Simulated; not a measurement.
# NClSr2, a composed functional: a self-consistent calculation at fixed positions

Program: an electronic-structure code (development build), plane waves with its own PAW datasets. The cell is strained, with displaced atoms. It was generated, and needn't be a real material.

## Input

Lengths are in Å, energies in eV and positions fractional. Keys for the starting density, mixing and convergence are left out.

```yaml
crystal:
  lattice:
    - [1.924644, 3.323854, -0.000594]
    - [-1.933955, 3.329229, 0.007054]
    - [-0.010596, -2.211013, 6.908945]
  atoms:
    - { symbol: "N", position: [0.494285, 0.494801, 0.51268] }
    - { symbol: Cl, position: [0.010493, 0.00571, 0.0029] }
    - { symbol: Sr, position: [0.247273, 0.213532, 0.695863] }
    - { symbol: Sr, position: [0.76969, 0.754198, 0.312794] }
kpoints:
  mp_grid: { grid: [3, 3, 2], shift: [0, 0, 0] }
magnetization:
  spin_polarized: false
scf:
  occupations: { method: fermi_dirac }
hamiltonian:
  pseudopotentials: { kind: paw }
  xc:
    exchange: pbe
    correlation: pbe
    exx: { coeff: 0.131, omega: 0.318 }
basis:
  ecutwfc: 420
```

## Result

The hybrid ran on the mesh above. Its free energy and density were then corrected to a 6×5×3 mesh, by adding the change that a PBE run showed between the two meshes.

- Free energy: -8560.4853 eV per cell, -2140.1213 eV per atom (its zero depends on the PAW datasets)
- Valence electrons: 32
- k-points at the start of the run: 10
- Spin: not polarised

Electrons near each atom are the smooth valence density's integral over a sphere (radii in Å: N 1.02, Cl 1.28, Sr 1.40). The spheres may overlap, only waves up to 11 Å⁻¹ are summed, and the values aren't ionic charges.

| Atom | Electrons |
|---|---|
| N 1 | 4.73 |
| Cl 2 | 6.28 |
| Sr 3 | 8.17 |
| Sr 4 | 8.13 |

Long-wave Fourier components of the smooth valence density, as its integral over the cell times exp(-iG·r), in electrons:

| h k l | d, Å | Re | Im |
|---|---|---|---|
| 0 0 1 | 6.911 | -4.77 | 0.46 |
| 0 0 2 | 3.455 | 0.15 | -0.36 |
| 0 1 0 | 3.302 | 1.40 | -0.15 |
| 1 0 0 | 3.290 | 0.80 | -0.46 |
| 1 1 -1 | 3.284 | 1.83 | -0.79 |
| 0 1 -1 | 3.177 | -2.03 | -0.89 |
| 1 0 -1 | 3.176 | -1.96 | 0.50 |
| 1 1 0 | 3.169 | -2.19 | -0.61 |
| 0 1 1 | 2.814 | 14.2 | 0.23 |
| 1 0 1 | 2.801 | 14.3 | -1.03 |
| 1 1 -2 | 2.797 | 13.8 | 1.31 |
| 1 0 -2 | 2.601 | 4.55 | -0.65 |
| 1 1 1 | 2.597 | 3.84 | -0.23 |
| 0 1 -2 | 2.596 | 4.12 | 0.11 |

This state isn't known to be the ground state.
